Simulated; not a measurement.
# AuTmSnTeCe, PBE: a self-consistent calculation at fixed positions

Program: an electronic-structure code (development build), plane waves with its own PAW datasets. The cell is a stack of two films. It was generated, and needn't be a real material.

## Input

Lengths are in Å, energies in eV and positions fractional. Keys for the starting density, mixing and convergence are left out.

```yaml
crystal:
  lattice:
    - [4.754923, -0.031916, -0.022902]
    - [-2.349821, -4.091947, 0.020305]
    - [-0.041435, -0.018497, 8.644694]
  atoms:
    - { symbol: Au, position: [0.862621, 0.052218, 0.206679] }
    - { symbol: Tm, position: [0.573131, 0.443683, 0.335512] }
    - { symbol: Sn, position: [0.204756, 0.757101, 0.09778] }
    - { symbol: Te, position: [0.326441, 0.419604, 0.851668] }
    - { symbol: Ce, position: [0.662595, 0.095148, 0.609843] }
kpoints:
  mp_grid: { grid: [4, 5, 2], shift: [0.0, 0.5, 0.0] }
magnetization:
  spin_polarized: false
scf:
  occupations: { method: cold, width: 0.0363 }
  lower_state_search: "off"
hamiltonian:
  pseudopotentials: { kind: paw }
  xc: pbe
basis:
  ecutwfc: 420
```

## Result

- Free energy: -45641.3042 eV per cell, -9128.2608 eV per atom (its zero depends on the PAW datasets)
- Energy extrapolated to zero smearing: -45641.3068 eV per cell
- Valence electrons: 84
- k-points at the start of the run: 22
- Spin: not polarised

Electrons near each atom are the smooth valence density's integral over a sphere (radii in Å: Au 1.40, Tm 1.40, Sn 1.40, Te 1.40, Ce 1.40). The spheres may overlap, only waves up to 11 Å⁻¹ are summed, and the values aren't ionic charges.

| Atom | Electrons |
|---|---|
| Au 1 | 17.91 |
| Tm 2 | 20.95 |
| Sn 3 | 12.17 |
| Te 4 | 14.07 |
| Ce 5 | 9.26 |

Long-wave Fourier components of the smooth valence density, as its integral over the cell times exp(-iG·r), in electrons:

| h k l | d, Å | Re | Im |
|---|---|---|---|
| 0 0 1 | 8.644 | 5.06 | -24.7 |
| 0 0 2 | 4.322 | -20.3 | 3.45 |
| 1 0 0 | 4.139 | -13.1 | 4.93 |
| 0 1 0 | 4.108 | -7.61 | -10.4 |
| 1 -1 0 | 4.091 | 12.0 | 6.19 |
| 1 0 -1 | 3.742 | -4.00 | -15.8 |
| 1 0 1 | 3.724 | 28.1 | -21.3 |
| 0 1 1 | 3.716 | 5.10 | 5.94 |
| 1 -1 -1 | 3.713 | 4.59 | 15.3 |
| 0 1 -1 | 3.704 | 0.11 | 12.4 |
| 1 -1 1 | 3.683 | -9.31 | 3.05 |
| 1 0 -2 | 2.999 | -1.07 | 9.92 |
| 1 -1 -2 | 2.987 | -24.5 | -31.9 |
| 0 1 2 | 2.984 | 13.2 | -21.2 |

This state isn't known to be the ground state.
